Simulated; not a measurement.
# Sb2SrRh2, PBE: a self-consistent calculation at fixed positions

Program: an electronic-structure code (development build), plane waves with its own PAW datasets. The cell is a known structure type with other elements put in, then strained and with its atoms displaced. It was generated, and needn't be a real material.

## Input

Lengths are in Å, energies in eV and positions fractional. Keys for the starting density, mixing and convergence are left out.

```yaml
crystal:
  lattice:
    - [-0.017338, 4.495218, -0.025799]
    - [4.434238, -0.017338, 0.016552]
    - [2.189365, 2.268689, -5.060314]
  atoms:
    - { symbol: Sb, position: [0.37069, 0.405941, 0.26132] }
    - { symbol: Sb, position: [0.653322, 0.588274, 0.782726] }
    - { symbol: Sr, position: [0.00805, 0.959732, 0.969587] }
    - { symbol: Rh, position: [0.753145, 0.269573, 0.420671] }
    - { symbol: Rh, position: [0.174069, 0.794665, 0.482103] }
kpoints:
  mp_grid: { grid: [5, 5, 4], shift: [0.0, 0.0, 0.5] }
magnetization:
  spin_polarized: false
scf:
  occupations: { method: fermi_dirac }
  lower_state_search: "off"
hamiltonian:
  pseudopotentials: { kind: paw }
  xc: pbe
basis:
  ecutwfc: 420
```

## Result

- Free energy: -29318.3251 eV per cell, -5863.6650 eV per atom (its zero depends on the PAW datasets)
- Energy extrapolated to zero smearing: -29318.2757 eV per cell
- Valence electrons: 74
- k-points at the start of the run: 50
- Spin: not polarised

Electrons near each atom are the smooth valence density's integral over a sphere (radii in Å: Sb 1.40, Sr 1.40, Rh 1.40). The spheres may overlap, only waves up to 11 Å⁻¹ are summed, and the values aren't ionic charges.

| Atom | Electrons |
|---|---|
| Sb 1 | 13.88 |
| Sb 2 | 13.63 |
| Sr 3 | 8.18 |
| Rh 4 | 16.55 |
| Rh 5 | 16.66 |

Long-wave Fourier components of the smooth valence density, as its integral over the cell times exp(-iG·r), in electrons:

| h k l | d, Å | Re | Im |
|---|---|---|---|
| 0 0 1 | 5.055 | -18.1 | -7.32 |
| 1 0 1 | 4.125 | -12.5 | 3.92 |
| 1 0 0 | 4.090 | -1.16 | 2.23 |
| 0 1 0 | 4.072 | -10.3 | 0.85 |
| 0 1 1 | 4.050 | -14.3 | 3.50 |
| 1 -1 0 | 3.169 | 2.91 | -12.1 |
| 1 1 1 | 3.145 | 1.41 | -9.06 |
| 1 0 2 | 2.712 | 9.88 | -3.67 |
| 1 -1 1 | 2.701 | 24.2 | 11.2 |
| 0 1 -1 | 2.693 | 13.7 | 0.33 |
| 1 0 -1 | 2.682 | 7.26 | 0.41 |
| 0 1 2 | 2.674 | 22.9 | 2.70 |
| 1 1 2 | 2.674 | 18.8 | 13.3 |
| 1 -1 -1 | 2.669 | 16.2 | 0.12 |

This state isn't known to be the ground state.
